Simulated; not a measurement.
# Ga18N17, r2SCAN: a self-consistent calculation at fixed positions

Program: an electronic-structure code (development build), plane waves with its own PAW datasets. The cell is a crystal's, with a point defect. It was generated, and needn't be a real material.

## Input

Lengths are in Å, energies in eV and positions fractional. Keys for the starting density, mixing and convergence are left out.

```yaml
crystal:
  lattice:
    - [9.57577764, 0.0, 0.0]
    - [-4.78788882, 8.2928667, 0.0]
    - [0.0, 0.0, 5.1549603]
  atoms:
    - { symbol: Ga, position: [0.111111111, 0.888888889, 0.0] }
    - { symbol: Ga, position: [0.111111111, 0.222222222, 0.0] }
    - { symbol: Ga, position: [0.108558659, 0.554279329, 0.99861019], spin: 0.25 }
    - { symbol: Ga, position: [0.444444444, 0.888888889, 0.0] }
    - { symbol: Ga, position: [0.444444444, 0.222222222, 0.0] }
    - { symbol: Ga, position: [0.444444444, 0.555555556, 0.0] }
    - { symbol: Ga, position: [0.777777778, 0.888888889, 0.0] }
    - { symbol: Ga, position: [0.779054004, 0.224774674, 0.99861019], spin: 0.25 }
    - { symbol: Ga, position: [0.779054004, 0.554279329, 0.99861019], spin: 0.25 }
    - { symbol: Ga, position: [0.222222222, 0.777777778, 0.5] }
    - { symbol: Ga, position: [0.222222222, 0.111111111, 0.5] }
    - { symbol: Ga, position: [0.222222222, 0.444444444, 0.5] }
    - { symbol: Ga, position: [0.555555556, 0.777777778, 0.5] }
    - { symbol: Ga, position: [0.555555556, 0.111111111, 0.5] }
    - { symbol: Ga, position: [0.555555556, 0.444444444, 0.5] }
    - { symbol: Ga, position: [0.888888889, 0.777777778, 0.5] }
    - { symbol: Ga, position: [0.888888889, 0.111111111, 0.5] }
    - { symbol: Ga, position: [0.888888889, 0.444444444, 0.504334998], spin: 0.25 }
    - { symbol: "N", position: [0.111111111, 0.888888889, 0.379] }
    - { symbol: "N", position: [0.111111111, 0.222222222, 0.379] }
    - { symbol: "N", position: [0.111111111, 0.555555556, 0.379] }
    - { symbol: "N", position: [0.444444444, 0.888888889, 0.379] }
    - { symbol: "N", position: [0.444444444, 0.222222222, 0.379] }
    - { symbol: "N", position: [0.444444444, 0.555555556, 0.379] }
    - { symbol: "N", position: [0.777777778, 0.888888889, 0.379] }
    - { symbol: "N", position: [0.777777778, 0.222222222, 0.379] }
    - { symbol: "N", position: [0.777777778, 0.555555556, 0.379] }
    - { symbol: "N", position: [0.222222222, 0.777777778, 0.879] }
    - { symbol: "N", position: [0.222222222, 0.111111111, 0.879] }
    - { symbol: "N", position: [0.222222222, 0.444444444, 0.879] }
    - { symbol: "N", position: [0.555555556, 0.777777778, 0.879] }
    - { symbol: "N", position: [0.555555556, 0.111111111, 0.879] }
    - { symbol: "N", position: [0.555555556, 0.444444444, 0.879] }
    - { symbol: "N", position: [0.888888889, 0.777777778, 0.879] }
    - { symbol: "N", position: [0.888888889, 0.111111111, 0.879] }
kpoints:
  mp_grid: { grid: [2, 2, 4], shift: [0.0, 0.0, 0.5] }
magnetization:
  spin_polarized: true
scf:
  occupations: { method: fermi_dirac, width: 0.0118 }
hamiltonian:
  pseudopotentials: { kind: paw }
  xc: r2scan
basis:
  ecutwfc: 500
total_charge: 2
```

## Result

- Free energy: -74806.6722 eV per cell, -2137.3335 eV per atom (its zero depends on the PAW datasets)
- Energy extrapolated to zero smearing: -74806.6693 eV per cell
- Valence electrons: 317
- k-points at the start of the run: 4
- Spin: collinear

Electrons near each atom are the smooth valence density's integral over a sphere (radii in Å: Ga 1.40, N 1.02). The spheres may overlap, only waves up to 11 Å⁻¹ are summed, and the values aren't ionic charges. The spin moments are the program's own, from other spheres that don't overlap.

| Atom | Electrons | Spin moment, μB |
|---|---|---|
| Ga 1 | 12.94 | 0.00 |
| Ga 2 | 12.94 | 0.00 |
| Ga 3 | 12.56 | 0.00 |
| Ga 4 | 12.92 | 0.00 |
| Ga 5 | 12.94 | 0.00 |
| Ga 6 | 12.92 | 0.00 |
| Ga 7 | 12.92 | 0.00 |
| Ga 8 | 12.56 | 0.00 |
| Ga 9 | 12.56 | 0.00 |
| Ga 10 | 12.93 | 0.00 |
| Ga 11 | 12.93 | 0.00 |
| Ga 12 | 12.93 | 0.00 |
| Ga 13 | 12.93 | 0.00 |
| Ga 14 | 12.93 | 0.00 |
| Ga 15 | 12.93 | 0.00 |
| Ga 16 | 12.93 | 0.00 |
| Ga 17 | 12.93 | 0.00 |
| Ga 18 | 12.58 | 0.00 |
| N 19 | 5.01 | 0.01 |
| N 20 | 5.01 | 0.01 |
| N 21 | 4.99 | 0.01 |
| N 22 | 5.01 | 0.02 |
| N 23 | 5.01 | 0.01 |
| N 24 | 5.01 | 0.02 |
| N 25 | 5.01 | 0.02 |
| N 26 | 4.99 | 0.01 |
| N 27 | 4.99 | 0.01 |
| N 28 | 4.99 | 0.03 |
| N 29 | 5.01 | 0.01 |
| N 30 | 4.99 | 0.03 |
| N 31 | 5.00 | 0.03 |
| N 32 | 4.99 | 0.03 |
| N 33 | 4.99 | 0.03 |
| N 34 | 4.99 | 0.03 |
| N 35 | 4.99 | 0.03 |

Long-wave Fourier components of the smooth valence density, as its integral over the cell times exp(-iG·r), in electrons:

| h k l | d, Å | Re | Im |
|---|---|---|---|
| 1 0 0 | 8.293 | -3.42 | -3.04 |
| 0 1 0 | 8.293 | 4.34 | 1.44 |
| 1 -1 0 | 8.293 | 4.34 | 1.44 |
| 0 0 1 | 5.155 | -3.32 | -2.53 |
| 2 -1 0 | 4.788 | 1.96 | 3.40 |
| 1 1 0 | 4.788 | 1.96 | 3.40 |
| 1 -2 0 | 4.788 | -3.93 | 0.00 |
| 1 0 1 | 4.378 | -0.52 | -3.81 |
| 1 0 -1 | 4.378 | -3.65 | 0.03 |
| 0 1 1 | 4.378 | 1.80 | 3.18 |
| 0 1 -1 | 4.378 | 3.56 | -1.46 |
| 1 -1 1 | 4.378 | 1.80 | 3.18 |
| 1 -1 -1 | 4.378 | 3.56 | -1.46 |
| 2 0 0 | 4.146 | -0.19 | -3.82 |

This state isn't known to be the ground state.
